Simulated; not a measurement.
# Ca3GaO, BLYP: a self-consistent calculation at fixed positions

Program: an electronic-structure code (development build), plane waves with its own PAW datasets. The cell is a known structure type with other elements put in, then strained and with its atoms displaced. It was generated, and needn't be a real material.

## Input

Lengths are in Å, energies in eV and positions fractional. Keys for the starting density, mixing and convergence are left out.

```yaml
crystal:
  lattice:
    - [4.520122, 0.017927, 0.115971]
    - [0.017927, 4.729559, -0.055062]
    - [0.115971, -0.055062, 4.898868]
  atoms:
    - { symbol: Ca, position: [0.004226, 0.529858, 0.503323] }
    - { symbol: Ca, position: [0.486035, 0.040311, 0.52337] }
    - { symbol: Ca, position: [0.481404, 0.489752, 0.977922] }
    - { symbol: Ga, position: [0.018749, 0.978006, 0.002455] }
    - { symbol: O, position: [0.458355, 0.511699, 0.503217] }
kpoints:
  mp_grid: { grid: [4, 4, 4], shift: [0.0, 0.5, 0.5] }
magnetization:
  spin_polarized: false
scf:
  occupations: { method: methfessel_paxton, width: 0.2271 }
  lower_state_search: "off"
hamiltonian:
  pseudopotentials: { kind: paw }
  xc: blyp
basis:
  ecutwfc: 420
```

## Result

- Free energy: -9834.2932 eV per cell, -1966.8586 eV per atom (its zero depends on the PAW datasets)
- Energy extrapolated to zero smearing: -9834.2882 eV per cell
- Valence electrons: 49
- k-points at the start of the run: 32
- Spin: not polarised

Electrons near each atom are the smooth valence density's integral over a sphere (radii in Å: Ca 1.40, Ga 1.40, O 0.95). The spheres may overlap, only waves up to 11 Å⁻¹ are summed, and the values aren't ionic charges.

| Atom | Electrons |
|---|---|
| Ca 1 | 8.75 |
| Ca 2 | 8.59 |
| Ca 3 | 8.55 |
| Ga 4 | 11.99 |
| O 5 | 5.73 |

Long-wave Fourier components of the smooth valence density, as its integral over the cell times exp(-iG·r), in electrons:

| h k l | d, Å | Re | Im |
|---|---|---|---|
| 0 0 1 | 4.893 | -1.86 | 2.29 |
| 0 1 0 | 4.729 | -1.96 | 0.96 |
| 1 0 0 | 4.516 | -1.49 | -4.43 |
| 0 1 -1 | 3.440 | 8.36 | 1.35 |
| 1 0 1 | 3.404 | 8.41 | -1.75 |
| 0 1 1 | 3.362 | 8.85 | 0.64 |
| 1 1 0 | 3.280 | 8.36 | 4.47 |
| 1 -1 0 | 3.252 | 8.13 | -3.49 |
| 1 0 -1 | 3.240 | 7.87 | 1.91 |
| 1 -1 1 | 2.775 | 19.7 | -0.93 |
| 1 1 1 | 2.750 | 19.3 | -1.87 |
| 1 1 -1 | 2.700 | 19.6 | -1.48 |
| 1 -1 -1 | 2.646 | 18.6 | -0.66 |
| 0 0 2 | 2.447 | 25.5 | -0.66 |

This state isn't known to be the ground state.
